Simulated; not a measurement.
# Na2Ta2Sb4, ωPBEh: a self-consistent calculation at fixed positions

Program: an electronic-structure code (development build), plane waves with its own PAW datasets. The cell is a known structure type with other elements put in, at an estimated volume. It was generated, and needn't be a real material.

## Input

Lengths are in Å, energies in eV and positions fractional. Keys for the starting density, mixing and convergence are left out.

```yaml
crystal:
  lattice:
    - [-3.950737, 3.950737, 3.448002]
    - [3.950737, -3.950737, 3.448002]
    - [3.950737, 3.950737, -3.448002]
  atoms:
    - { symbol: Na, position: [0.25, 0.25, 0.0] }
    - { symbol: Na, position: [0.75, 0.75, 0.0] }
    - { symbol: Ta, position: [0.75, 0.25, 0.5] }
    - { symbol: Ta, position: [0.25, 0.75, 0.5] }
    - { symbol: Sb, position: [0.68, 0.18, 0.86] }
    - { symbol: Sb, position: [0.18, 0.32, 0.5] }
    - { symbol: Sb, position: [0.32, 0.82, 0.14] }
    - { symbol: Sb, position: [0.82, 0.68, 0.5] }
kpoints:
  mp_grid: { grid: [2, 2, 2], shift: [0, 0, 0] }
magnetization:
  spin_polarized: false
scf:
  occupations: { method: fermi_dirac, width: 0.1379 }
hamiltonian:
  pseudopotentials: { kind: paw }
  xc: wpbeh
basis:
  ecutwfc: 420
```

## Result

The hybrid ran on the mesh above. Its free energy and density were then corrected to a 4×4×3 mesh, by adding the change that a PBE run showed between the two meshes.

- Free energy: -48760.2722 eV per cell, -6095.0340 eV per atom (its zero depends on the PAW datasets)
- Valence electrons: 104
- k-points at the start of the run: 4
- Spin: not polarised

Electrons near each atom are the smooth valence density's integral over a sphere (radii in Å: Na 1.40, Ta 1.40, Sb 1.40). The spheres may overlap, only waves up to 11 Å⁻¹ are summed, and the values aren't ionic charges.

| Atom | Electrons |
|---|---|
| Na 1 | 8.23 |
| Na 2 | 8.23 |
| Ta 3 | 11.13 |
| Ta 4 | 11.13 |
| Sb 5 | 13.30 |
| Sb 6 | 13.30 |
| Sb 7 | 13.30 |
| Sb 8 | 13.30 |

Long-wave Fourier components of the smooth valence density, as its integral over the cell times exp(-iG·r), in electrons:

| h k l | d, Å | Re | Im |
|---|---|---|---|
| 0 0 1 | 5.587 | -14.0 | 0.00 |
| 1 -1 0 | 5.587 | -14.0 | 0.00 |
| 1 -1 1 | 3.951 | 3.94 | 0.00 |
| 1 -1 -1 | 3.951 | 3.94 | 0.00 |
| 1 1 -1 | 3.448 | 10.8 | 0.00 |
| 1 0 1 | 3.145 | -25.9 | 0.00 |
| 0 1 1 | 3.145 | 25.9 | 0.00 |
| 0 1 -2 | 3.145 | -25.9 | 0.00 |
| 1 0 -2 | 3.145 | 25.9 | 0.00 |
| 2 -1 0 | 3.145 | 25.9 | 0.00 |
| 1 -2 0 | 3.145 | -25.9 | 0.00 |
| 1 -2 1 | 3.145 | 25.9 | 0.00 |
| 2 -1 -1 | 3.145 | -25.9 | 0.00 |
| 0 2 -1 | 2.934 | -7.16 | 0.00 |

This state isn't known to be the ground state.
